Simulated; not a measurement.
# O6Ti2La2, r2SCAN: a self-consistent calculation at fixed positions

Program: an electronic-structure code (development build), plane waves with its own PAW datasets. The cell is a known structure type with other elements put in, at an estimated volume. It was generated, and needn't be a real material.

## Input

Lengths are in Å, energies in eV and positions fractional. Keys for the starting density, mixing and convergence are left out.

```yaml
crystal:
  lattice:
    - [4.0675376, 4.0675376, 0.0]
    - [0.0, 4.0675376, 4.0675376]
    - [4.0675376, 0.0, 4.0675376]
  atoms:
    - { symbol: O, position: [0.0, 0.5, 0.5] }
    - { symbol: O, position: [0.5, 0.0, 0.0] }
    - { symbol: O, position: [0.0, 0.5, 0.0] }
    - { symbol: O, position: [0.5, 0.0, 0.5] }
    - { symbol: O, position: [0.0, 0.0, 0.5] }
    - { symbol: O, position: [0.5, 0.5, 0.0] }
    - { symbol: Ti, position: [0.25, 0.25, 0.25] }
    - { symbol: Ti, position: [0.75, 0.75, 0.75] }
    - { symbol: La, position: [0.0, 0.0, 0.0] }
    - { symbol: La, position: [0.5, 0.5, 0.5] }
kpoints:
  mp_grid: { grid: [4, 4, 4], shift: [0.0, 0.0, 0.0] }
magnetization:
  spin_polarized: true
scf:
  occupations: { method: fermi_dirac, width: 0.0382 }
hamiltonian:
  pseudopotentials: { kind: paw }
  xc: r2scan
basis:
  ecutwfc: 500
```

## Result

- Free energy: -20968.1206 eV per cell, -2096.8121 eV per atom (its zero depends on the PAW datasets)
- Energy extrapolated to zero smearing: -20968.1140 eV per cell
- Valence electrons: 82
- k-points at the start of the run: 8
- Spin: collinear, with every site's spin moment under 0.01 μB

Electrons near each atom are the smooth valence density's integral over a sphere (radii in Å: O 0.95, Ti 1.40, La 1.40). The spheres may overlap, only waves up to 11 Å⁻¹ are summed, and the values aren't ionic charges.

| Atom | Electrons |
|---|---|
| O 1 | 5.71 |
| O 2 | 5.71 |
| O 3 | 5.71 |
| O 4 | 5.71 |
| O 5 | 5.71 |
| O 6 | 5.71 |
| Ti 7 | 11.56 |
| Ti 8 | 11.56 |
| La 9 | 8.02 |
| La 10 | 8.02 |

Long-wave Fourier components of the smooth valence density, as its integral over the cell times exp(-iG·r), in electrons:

| h k l | d, Å | Re | Im |
|---|---|---|---|
| 0 1 1 | 4.067 | -16.1 | 0.00 |
| 1 0 1 | 4.067 | -16.1 | 0.00 |
| 1 1 0 | 4.067 | -16.1 | 0.00 |
| 0 1 -1 | 2.876 | 12.5 | 0.00 |
| 1 0 -1 | 2.876 | 12.5 | 0.00 |
| 1 1 2 | 2.876 | 12.5 | 0.00 |
| 1 2 1 | 2.876 | 12.5 | 0.00 |
| 1 -1 0 | 2.876 | 12.5 | 0.00 |
| 2 1 1 | 2.876 | 12.5 | 0.00 |
| 0 0 2 | 2.348 | 15.5 | 0.00 |
| 0 2 0 | 2.348 | 15.5 | 0.00 |
| 2 0 0 | 2.348 | 15.5 | 0.00 |
| 2 2 2 | 2.348 | 15.5 | 0.00 |
| 0 2 2 | 2.034 | 31.4 | 0.00 |

This state isn't known to be the ground state.
